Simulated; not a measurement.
# CNH5, HSE06: a self-consistent calculation at fixed positions

Program: an electronic-structure code (development build), plane waves with its own PAW datasets. The system is an isolated atom, molecule or cluster in a periodic box.

## Input

Lengths are in Å, energies in eV and positions fractional. Keys for the starting density, mixing and convergence are left out.

```yaml
crystal:
  lattice:
    - [10.226146, 0.0, 0.0]
    - [0.0, 10.057419, 0.0]
    - [0.0, 0.0, 10.479917]
  atoms:
    - { symbol: C, position: [0.534588052, 0.508760817, 0.45259786] }
    - { symbol: "N", position: [0.430478167, 0.533718647, 0.550876093] }
    - { symbol: H, position: [0.507822481, 0.546271476, 0.374824404] }
    - { symbol: H, position: [0.615874011, 0.553014097, 0.490710674] }
    - { symbol: H, position: [0.547474623, 0.390570229, 0.436933346] }
    - { symbol: H, position: [0.384125989, 0.609429771, 0.520427262] }
    - { symbol: H, position: [0.475372814, 0.562976807, 0.625175596] }
kpoints:
  mp_grid: { grid: [1, 1, 1], shift: [0, 0, 0] }
magnetization:
  spin_polarized: false
scf:
  occupations: { method: fermi_dirac }
hamiltonian:
  pseudopotentials: { kind: paw }
  xc: hse06
basis:
  ecutwfc: 420
```

## Result

- Free energy: -714.4337 eV per cell, -102.0620 eV per atom (its zero depends on the PAW datasets)
- Valence electrons: 14
- k-points at the start of the run: 1
- Spin: not polarised

Electrons near each atom are the smooth valence density's integral over a sphere (radii in Å: C 1.06, N 1.02, H 0.66). The spheres may overlap, only waves up to 11 Å⁻¹ are summed, and the values aren't ionic charges.

| Atom | Electrons |
|---|---|
| C 1 | 4.77 |
| N 2 | 5.58 |
| H 3 | 1.11 |
| H 4 | 0.98 |
| H 5 | 0.76 |
| H 6 | 1.11 |
| H 7 | 1.12 |

Long-wave Fourier components of the smooth valence density, as its integral over the cell times exp(-iG·r), in electrons:

| h k l | d, Å | Re | Im |
|---|---|---|---|
| 0 0 1 | 10.480 | -12.5 | 0.13 |
| 1 0 0 | 10.226 | -12.3 | -1.13 |
| 0 1 0 | 10.057 | -12.8 | 2.02 |
| 1 0 1 | 7.319 | 12.2 | 1.02 |
| 1 0 -1 | 7.319 | 9.64 | 1.00 |
| 0 1 1 | 7.256 | 10.8 | -1.92 |
| 0 1 -1 | 7.256 | 11.9 | -1.65 |
| 1 1 0 | 7.171 | 12.0 | -0.68 |
| 1 -1 0 | 7.171 | 10.6 | 2.72 |
| 1 1 1 | 5.918 | -11.3 | 0.76 |
| 1 1 -1 | 5.918 | -9.93 | 0.40 |
| 1 -1 1 | 5.918 | -11.0 | -2.55 |
| 1 -1 -1 | 5.918 | -7.70 | -2.22 |
| 0 0 2 | 5.240 | 8.67 | -0.31 |

This state isn't known to be the ground state.
